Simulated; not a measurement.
# Er2Br2O4H4, PBE: a self-consistent calculation at fixed positions

Program: an electronic-structure code (development build), plane waves with its own PAW datasets. The cell is disordered. It was generated, and needn't be a real material.

## Input

Lengths are in Å, energies in eV and positions fractional. Keys for the starting density, mixing and convergence are left out.

```yaml
crystal:
  lattice:
    - [4.707674, 0.658772, 0.551578]
    - [0.746548, 5.669559, 0.889395]
    - [-1.366199, -0.527679, 5.689394]
  atoms:
    - { symbol: Er, position: [0.210967, 0.179884, 0.471974] }
    - { symbol: Er, position: [0.496325, 0.385135, 0.995629] }
    - { symbol: Br, position: [0.796612, 0.893512, 0.264242] }
    - { symbol: Br, position: [0.637359, 0.670317, 0.595259] }
    - { symbol: O, position: [0.041839, 0.157531, 0.901806] }
    - { symbol: O, position: [0.197729, 0.812446, 0.763606] }
    - { symbol: H, position: [0.785296, 0.524131, 0.314347] }
    - { symbol: H, position: [0.580254, 0.393931, 0.418654] }
    - { symbol: O, position: [0.767174, 0.901774, 0.863617] }
    - { symbol: O, position: [0.414618, 0.940483, 0.986421] }
    - { symbol: H, position: [0.771526, 0.25515, 0.670794] }
    - { symbol: H, position: [0.877758, 0.902721, 0.605292] }
kpoints:
  mp_grid: { grid: [4, 3, 3], shift: [0.0, 0.0, 0.0] }
magnetization:
  spin_polarized: false
scf:
  occupations: { method: fermi_dirac }
  lower_state_search: "off"
hamiltonian:
  pseudopotentials: { kind: paw }
  xc: pbe
basis:
  ecutwfc: 420
```

## Result

- Free energy: -32057.6870 eV per cell, -2671.4739 eV per atom (its zero depends on the PAW datasets)
- Energy extrapolated to zero smearing: -32057.0892 eV per cell
- Valence electrons: 86
- k-points at the start of the run: 19
- Spin: not polarised

Electrons near each atom are the smooth valence density's integral over a sphere (radii in Å: Er 1.40, Br 1.40, O 0.95, H 0.66). The spheres may overlap, only waves up to 11 Å⁻¹ are summed, and the values aren't ionic charges.

| Atom | Electrons |
|---|---|
| Er 1 | 19.87 |
| Er 2 | 19.85 |
| Br 3 | 6.19 |
| Br 4 | 6.19 |
| O 5 | 5.40 |
| O 6 | 5.40 |
| H 7 | 0.60 |
| H 8 | 0.58 |
| O 9 | 5.37 |
| O 10 | 5.37 |
| H 11 | 0.53 |
| H 12 | 0.51 |

Long-wave Fourier components of the smooth valence density, as its integral over the cell times exp(-iG·r), in electrons:

| h k l | d, Å | Re | Im |
|---|---|---|---|
| 0 0 1 | 5.811 | 7.24 | 8.22 |
| 0 1 0 | 5.543 | 9.32 | -16.8 |
| 1 0 0 | 4.547 | -12.0 | -10.7 |
| 0 1 1 | 4.160 | -14.6 | 3.92 |
| 1 1 0 | 4.144 | -1.10 | -4.07 |
| 0 1 -1 | 3.877 | -2.11 | -0.69 |
| 1 0 -1 | 3.861 | -19.4 | 9.29 |
| 1 1 -1 | 3.507 | 18.8 | 10.8 |
| 1 0 1 | 3.354 | -16.1 | 11.6 |
| 1 1 1 | 3.255 | 22.3 | 24.2 |
| 1 -1 0 | 3.107 | 29.9 | -8.69 |
| 1 -1 -1 | 2.912 | -4.25 | -0.13 |
| 0 0 2 | 2.905 | 26.4 | 13.5 |
| 0 2 0 | 2.771 | -7.81 | 9.99 |

This state isn't known to be the ground state.
